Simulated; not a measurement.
# GeBaAg2SSe3, r2SCAN: a self-consistent calculation at fixed positions

Program: an electronic-structure code (development build), plane waves with its own PAW datasets. The cell is a crystal's, with a point defect. It was generated, and needn't be a real material.

## Input

Lengths are in Å, energies in eV and positions fractional. Keys for the starting density, mixing and convergence are left out.

```yaml
crystal:
  lattice:
    - [-3.409979, 3.54494, 4.181403]
    - [3.292497, -3.443318, 3.9915]
    - [3.520654, 3.55087, -4.091971]
  atoms:
    - { symbol: Ge, position: [0.474467, 0.534295, 0.990736] }
    - { symbol: Ba, position: [0.98014, 0.033245, 0.000757] }
    - { symbol: Ag, position: [0.754207, 0.211866, 0.531588] }
    - { symbol: Ag, position: [0.293367, 0.809441, 0.43105] }
    - { symbol: S, position: [0.859248, 0.761638, 0.28278] }
    - { symbol: Se, position: [0.446374, 0.451956, 0.608164] }
    - { symbol: Se, position: [0.140524, 0.545396, 0.996235] }
    - { symbol: Se, position: [0.564631, 0.215894, 0.066115] }
kpoints:
  mp_grid: { grid: [4, 4, 4], shift: [0.0, 0.0, 0.5] }
magnetization:
  spin_polarized: false
scf:
  occupations: { method: gaussian, width: 0.2466 }
  lower_state_search: "off"
hamiltonian:
  pseudopotentials: { kind: paw }
  xc: r2scan
basis:
  ecutwfc: 500
```

## Result

- Free energy: -42819.3024 eV per cell, -5352.4128 eV per atom (its zero depends on the PAW datasets)
- Energy extrapolated to zero smearing: -42819.3024 eV per cell
- Valence electrons: 116
- k-points at the start of the run: 32
- Spin: not polarised

Electrons near each atom are the smooth valence density's integral over a sphere (radii in Å: Ge 1.40, Ba 1.40, Ag 1.40, S 1.32, Se 1.40). The spheres may overlap, only waves up to 11 Å⁻¹ are summed, and the values aren't ionic charges.

| Atom | Electrons |
|---|---|
| Ge 1 | 13.62 |
| Ba 2 | 7.35 |
| Ag 3 | 17.97 |
| Ag 4 | 18.17 |
| S 5 | 5.48 |
| Se 6 | 15.19 |
| Se 7 | 15.57 |
| Se 8 | 15.14 |

Long-wave Fourier components of the smooth valence density, as its integral over the cell times exp(-iG·r), in electrons:

| h k l | d, Å | Re | Im |
|---|---|---|---|
| 1 0 0 | 5.425 | -23.6 | -6.74 |
| 1 0 -1 | 5.308 | 5.88 | -1.09 |
| 0 1 -1 | 5.288 | -25.7 | 9.37 |
| 0 1 0 | 5.155 | -18.7 | -8.73 |
| 0 0 1 | 4.992 | 2.40 | -3.97 |
| 1 -1 0 | 4.835 | -16.5 | 3.37 |
| 1 1 -1 | 4.084 | -17.5 | 14.2 |
| 1 -1 1 | 3.546 | 5.69 | 11.9 |
| 1 -1 -1 | 3.404 | 20.7 | -10.3 |
| 2 0 -1 | 3.181 | 36.3 | -33.2 |
| 1 1 -2 | 3.167 | 12.2 | 21.5 |
| 1 1 0 | 3.155 | 41.4 | 24.2 |
| 0 2 -1 | 3.062 | 25.4 | -37.5 |
| 1 0 1 | 2.978 | 0.71 | -7.65 |

This state isn't known to be the ground state.
